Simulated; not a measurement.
# Ge4N6Na2, a composed functional: a self-consistent calculation at fixed positions

Program: an electronic-structure code (development build), plane waves with its own PAW datasets. The cell is a known structure type with other elements put in, at an estimated volume. It was generated, and needn't be a real material.

## Input

Lengths are in Å, energies in eV and positions fractional. Keys for the starting density, mixing and convergence are left out.

```yaml
crystal:
  lattice:
    - [4.807052, 2.793452, 0.0]
    - [4.807052, -2.793452, 0.0]
    - [0.0, 0.0, -4.953274]
  atoms:
    - { symbol: Ge, position: [0.019, 0.323, 0.0] }
    - { symbol: Ge, position: [0.981, 0.677, 0.5] }
    - { symbol: Ge, position: [0.677, 0.981, 0.0] }
    - { symbol: Ge, position: [0.323, 0.019, 0.5] }
    - { symbol: "N", position: [0.077, 0.373, 0.627] }
    - { symbol: "N", position: [0.923, 0.627, 0.127] }
    - { symbol: "N", position: [0.627, 0.923, 0.627] }
    - { symbol: "N", position: [0.373, 0.077, 0.127] }
    - { symbol: "N", position: [0.195, 0.805, 0.524] }
    - { symbol: "N", position: [0.805, 0.195, 0.024] }
    - { symbol: Na, position: [0.343, 0.657, 0.025] }
    - { symbol: Na, position: [0.657, 0.343, 0.525] }
kpoints:
  mp_grid: { grid: [4, 4, 4], shift: [0.5, 0.5, 0.0] }
magnetization:
  spin_polarized: false
scf:
  occupations: { method: fermi_dirac }
  lower_state_search: "off"
hamiltonian:
  pseudopotentials: { kind: paw }
  xc: { exchange: slater, correlation: pbe }
basis:
  ecutwfc: 420
```

## Result

- Free energy: -21836.4549 eV per cell, -1819.7046 eV per atom (its zero depends on the PAW datasets)
- Energy extrapolated to zero smearing: -21836.4549 eV per cell
- Valence electrons: 104
- k-points at the start of the run: 18
- Spin: not polarised

Electrons near each atom are the smooth valence density's integral over a sphere (radii in Å: Ge 1.40, N 1.02, Na 1.40). The spheres may overlap, only waves up to 11 Å⁻¹ are summed, and the values aren't ionic charges.

| Atom | Electrons |
|---|---|
| Ge 1 | 15.26 |
| Ge 2 | 15.26 |
| Ge 3 | 15.26 |
| Ge 4 | 15.26 |
| N 5 | 5.28 |
| N 6 | 5.28 |
| N 7 | 5.28 |
| N 8 | 5.28 |
| N 9 | 5.28 |
| N 10 | 5.28 |
| Na 11 | 8.47 |
| Na 12 | 8.47 |

Long-wave Fourier components of the smooth valence density, as its integral over the cell times exp(-iG·r), in electrons:

| h k l | d, Å | Re | Im |
|---|---|---|---|
| 0 1 0 | 4.830 | 8.96 | 0.00 |
| 1 0 0 | 4.830 | 8.96 | 0.00 |
| 1 1 0 | 4.807 | -17.7 | 0.00 |
| 0 1 1 | 3.458 | 2.14 | -10.2 |
| 0 1 -1 | 3.458 | -2.14 | -10.2 |
| 1 0 1 | 3.458 | -2.14 | 10.2 |
| 1 0 -1 | 3.458 | 2.14 | 10.2 |
| 1 -1 0 | 2.793 | -26.2 | 0.00 |
| 1 2 0 | 2.780 | -29.3 | 0.00 |
| 2 1 0 | 2.780 | -29.3 | 0.00 |
| 0 0 2 | 2.477 | 51.0 | -17.2 |
| 1 -1 1 | 2.433 | -5.62 | 38.7 |
| 1 -1 -1 | 2.433 | 5.62 | 38.7 |
| 1 2 1 | 2.424 | -2.19 | 29.1 |

This state isn't known to be the ground state.
